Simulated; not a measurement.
# LiO7S2F, PBE: a self-consistent calculation at fixed positions

Program: an electronic-structure code (development build), plane waves with its own PAW datasets. The system is an isolated atom, molecule or cluster in a periodic box.

## Input

Lengths are in Å, energies in eV and positions fractional. Keys for the starting density, mixing and convergence are left out.

```yaml
crystal:
  lattice:
    - [13.149456, 0.0, 0.0]
    - [0.0, 12.308436, 0.0]
    - [0.0, 0.0, 14.085463]
  atoms:
    - { symbol: Li, position: [0.594792559, 0.603884881, 0.58059729], spin: 0.1818 }
    - { symbol: O, position: [0.637432581, 0.588046152, 0.458491759], spin: 0.1818 }
    - { symbol: S, position: [0.616595349, 0.574594611, 0.355691102], spin: 0.1818 }
    - { symbol: O, position: [0.593378709, 0.672529816, 0.306307584], spin: 0.1818 }
    - { symbol: O, position: [0.558672461, 0.485261204, 0.338500255], spin: 0.1818 }
    - { symbol: O, position: [0.477868318, 0.514340147, 0.602377398], spin: 0.1818 }
    - { symbol: S, position: [0.413661398, 0.422121051, 0.577382341], spin: 0.1818 }
    - { symbol: O, position: [0.437157812, 0.327470184, 0.626816343], spin: 0.1818 }
    - { symbol: O, position: [0.392374124, 0.411300786, 0.481203181], spin: 0.1818 }
    - { symbol: F, position: [0.306170847, 0.45820076, 0.616500558], spin: 0.1818 }
    - { symbol: O, position: [0.693829153, 0.578103316, 0.693692416], spin: 0.1818 }
kpoints:
  mp_grid: { grid: [1, 1, 1], shift: [0.0, 0.0, 0.0] }
magnetization:
  spin_polarized: true
scf:
  occupations: { method: fermi_dirac }
hamiltonian:
  pseudopotentials: { kind: paw }
  xc: pbe
basis:
  ecutwfc: 420
```

## Result

- Free energy: -6778.2197 eV per cell, -616.2018 eV per atom (its zero depends on the PAW datasets)
- Energy extrapolated to zero smearing: -6778.1308 eV per cell
- Valence electrons: 64
- k-points at the start of the run: 1
- Spin: collinear
- Total spin moment of the cell: about 2.2 μB

Electrons near each atom are the smooth valence density's integral over a sphere (radii in Å: Li 1.40, O 0.95, S 1.32, F 0.96). The spheres may overlap, only waves up to 11 Å⁻¹ are summed, and the values aren't ionic charges. The spin moments are the program's own, from other spheres that don't overlap.

| Atom | Electrons | Spin moment, μB |
|---|---|---|
| Li 1 | 3.30 | 0.00 |
| O 2 | 5.88 | 0.01 |
| S 3 | 9.58 | 0.01 |
| O 4 | 5.87 | 0.01 |
| O 5 | 5.98 | 0.01 |
| O 6 | 5.93 | 0.09 |
| S 7 | 10.76 | -0.01 |
| O 8 | 5.97 | 0.09 |
| O 9 | 5.98 | 0.09 |
| F 10 | 6.81 | 0.00 |
| O 11 | 5.12 | 1.46 |

Long-wave Fourier components of the smooth valence density, as its integral over the cell times exp(-iG·r), in electrons:

| h k l | d, Å | Re | Im |
|---|---|---|---|
| 0 0 1 | 14.085 | -43.9 | 4.84 |
| 1 0 0 | 13.149 | -46.1 | 4.33 |
| 0 1 0 | 12.308 | -51.3 | 2.25 |
| 1 0 1 | 9.612 | 42.2 | 1.13 |
| 1 0 -1 | 9.612 | 22.0 | 1.47 |
| 0 1 1 | 9.268 | 45.0 | -3.27 |
| 0 1 -1 | 9.268 | 26.7 | 6.61 |
| 1 1 0 | 8.986 | 19.5 | -3.01 |
| 1 -1 0 | 8.986 | 53.1 | -2.54 |
| 1 1 1 | 7.576 | -30.2 | -4.30 |
| 1 1 -1 | 7.576 | 0.68 | -2.51 |
| 1 -1 1 | 7.576 | -36.3 | 2.35 |
| 1 -1 -1 | 7.576 | -37.7 | -1.07 |
| 0 0 2 | 7.043 | 4.44 | -9.99 |

This state isn't known to be the ground state.
